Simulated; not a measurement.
# O2Ba4Mn4Rb4, PBE: a self-consistent calculation at fixed positions

Program: an electronic-structure code (development build), plane waves with its own PAW datasets. The cell is a known structure type with other elements put in, then strained and with its atoms displaced. It was generated, and needn't be a real material.

## Input

Lengths are in Å, energies in eV and positions fractional. Keys for the starting density, mixing and convergence are left out.

```yaml
crystal:
  lattice:
    - [2.465719, 4.225735, -0.02536]
    - [-2.496134, 4.243295, 0.044965]
    - [-0.294259, 0.047363, 19.890837]
  atoms:
    - { symbol: O, position: [0.387957, 0.30834, 0.753344] }
    - { symbol: O, position: [0.681834, 0.659729, 0.247178] }
    - { symbol: Ba, position: [0.000169, 0.994487, 0.000928] }
    - { symbol: Ba, position: [0.022204, 0.998328, 0.494346] }
    - { symbol: Mn, position: [0.367225, 0.314945, 0.646803] }
    - { symbol: Mn, position: [0.65994, 0.659625, 0.133212] }
    - { symbol: Mn, position: [0.35559, 0.283105, 0.849408] }
    - { symbol: Mn, position: [0.665013, 0.662377, 0.349672] }
    - { symbol: Rb, position: [0.315505, 0.347783, 0.376533] }
    - { symbol: Rb, position: [0.667544, 0.654106, 0.890476] }
    - { symbol: Rb, position: [0.324559, 0.32635, 0.114982] }
    - { symbol: Rb, position: [0.641238, 0.666305, 0.61814] }
    - { symbol: Ba, position: [0.012992, 0.99235, 0.244437] }
    - { symbol: Ba, position: [0.003127, 0.002148, 0.746736] }
kpoints:
  mp_grid: { grid: [4, 4, 1], shift: [0.5, 0.0, 0.5] }
magnetization:
  spin_polarized: false
scf:
  occupations: { method: fermi_dirac }
  lower_state_search: "off"
hamiltonian:
  pseudopotentials: { kind: paw }
  xc: pbe
basis:
  ecutwfc: 420
```

## Result

- Free energy: -53581.7378 eV per cell, -3827.2670 eV per atom (its zero depends on the PAW datasets)
- Energy extrapolated to zero smearing: -53581.0963 eV per cell
- Valence electrons: 148
- k-points at the start of the run: 8
- Spin: not polarised

Electrons near each atom are the smooth valence density's integral over a sphere (radii in Å: O 0.95, Ba 1.40, Mn 1.40, Rb 1.40). The spheres may overlap, only waves up to 11 Å⁻¹ are summed, and the values aren't ionic charges.

| Atom | Electrons |
|---|---|
| O 1 | 5.56 |
| O 2 | 5.51 |
| Ba 3 | 7.37 |
| Ba 4 | 7.35 |
| Mn 5 | 14.22 |
| Mn 6 | 14.14 |
| Mn 7 | 14.38 |
| Mn 8 | 14.26 |
| Rb 9 | 7.59 |
| Rb 10 | 7.58 |
| Rb 11 | 7.60 |
| Rb 12 | 7.60 |
| Ba 13 | 7.39 |
| Ba 14 | 7.40 |

Long-wave Fourier components of the smooth valence density, as its integral over the cell times exp(-iG·r), in electrons:

| h k l | d, Å | Re | Im |
|---|---|---|---|
| 0 0 1 | 19.884 | 1.97 | -0.02 |
| 0 0 2 | 9.942 | -22.6 | -1.34 |
| 0 0 3 | 6.628 | 2.71 | -3.30 |
| 0 0 4 | 4.971 | -34.0 | -4.08 |
| 0 1 0 | 4.293 | -15.1 | -2.56 |
| 1 0 0 | 4.267 | -24.3 | 1.33 |
| 1 1 0 | 4.234 | -17.4 | -2.81 |
| 0 1 1 | 4.220 | 32.5 | 5.22 |
| 1 0 -1 | 4.191 | -26.1 | 7.52 |
| 0 1 -1 | 4.173 | -30.9 | -4.71 |
| 1 0 1 | 4.153 | 26.0 | -3.84 |
| 1 1 1 | 4.145 | -32.0 | -1.27 |
| 1 1 -1 | 4.138 | 27.2 | -1.78 |
| 0 1 2 | 3.981 | 8.91 | 5.03 |

This state isn't known to be the ground state.
